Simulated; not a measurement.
# P2ZrH2O6, PBE: a self-consistent calculation at fixed positions

Program: an electronic-structure code (development build), plane waves with its own PAW datasets. The cell is disordered. It was generated, and needn't be a real material.

## Input

Lengths are in Å, energies in eV and positions fractional. Keys for the starting density, mixing and convergence are left out.

```yaml
crystal:
  lattice:
    - [5.194008, -0.698416, -0.530042]
    - [0.600436, 5.502279, -0.530143]
    - [0.954857, 0.740975, 5.229992]
  atoms:
    - { symbol: P, position: [0.025118, 0.618497, 0.299945] }
    - { symbol: P, position: [0.795756, 0.058213, 0.340658] }
    - { symbol: Zr, position: [0.27796, 0.200237, 0.66359] }
    - { symbol: H, position: [0.435976, 0.707861, 0.749082] }
    - { symbol: H, position: [0.230547, 0.957314, 0.207701] }
    - { symbol: O, position: [0.762688, 0.206398, 0.911104] }
    - { symbol: O, position: [0.567014, 0.501523, 0.07017] }
    - { symbol: O, position: [0.497781, 0.715443, 0.405007] }
    - { symbol: O, position: [0.832748, 0.867766, 0.759044] }
    - { symbol: O, position: [0.531616, 0.882611, 0.036896] }
    - { symbol: O, position: [0.735143, 0.516648, 0.664733] }
kpoints:
  mp_grid: { grid: [4, 3, 4], shift: [0.5, 0.0, 0.5] }
magnetization:
  spin_polarized: false
scf:
  occupations: { method: fermi_dirac, width: 0.011 }
  lower_state_search: "off"
hamiltonian:
  pseudopotentials: { kind: paw }
  xc: pbe
basis:
  ecutwfc: 420
```

## Result

- Free energy: -9103.5188 eV per cell, -827.5926 eV per atom (its zero depends on the PAW datasets)
- Energy extrapolated to zero smearing: -9103.5174 eV per cell
- Valence electrons: 60
- k-points at the start of the run: 24
- Spin: not polarised

Electrons near each atom are the smooth valence density's integral over a sphere (radii in Å: P 1.39, Zr 1.40, H 0.66, O 0.95). The spheres may overlap, only waves up to 11 Å⁻¹ are summed, and the values aren't ionic charges.

| Atom | Electrons |
|---|---|
| P 1 | 3.71 |
| P 2 | 3.80 |
| Zr 3 | 9.39 |
| H 4 | 0.39 |
| H 5 | 0.46 |
| O 6 | 5.24 |
| O 7 | 5.19 |
| O 8 | 5.24 |
| O 9 | 5.23 |
| O 10 | 5.23 |
| O 11 | 5.21 |

Long-wave Fourier components of the smooth valence density, as its integral over the cell times exp(-iG·r), in electrons:

| h k l | d, Å | Re | Im |
|---|---|---|---|
| 0 1 0 | 5.548 | 1.22 | 1.91 |
| 0 0 1 | 5.348 | 0.49 | 7.76 |
| 1 0 0 | 5.257 | -10.9 | 11.7 |
| 0 1 1 | 3.979 | 10.4 | 1.51 |
| 1 0 1 | 3.867 | -7.30 | 10.5 |
| 1 -1 0 | 3.853 | 7.70 | 2.37 |
| 1 1 0 | 3.781 | -1.67 | -6.89 |
| 0 1 -1 | 3.733 | -5.83 | -3.74 |
| 1 0 -1 | 3.641 | -1.31 | 3.40 |
| 1 1 1 | 3.222 | 4.30 | -3.42 |
| 1 -1 -1 | 3.126 | -11.9 | -4.81 |
| 1 -1 1 | 3.126 | 0.75 | 9.52 |
| 1 1 -1 | 2.968 | 7.04 | 7.14 |
| 0 2 0 | 2.774 | -2.25 | -1.78 |

This state isn't known to be the ground state.
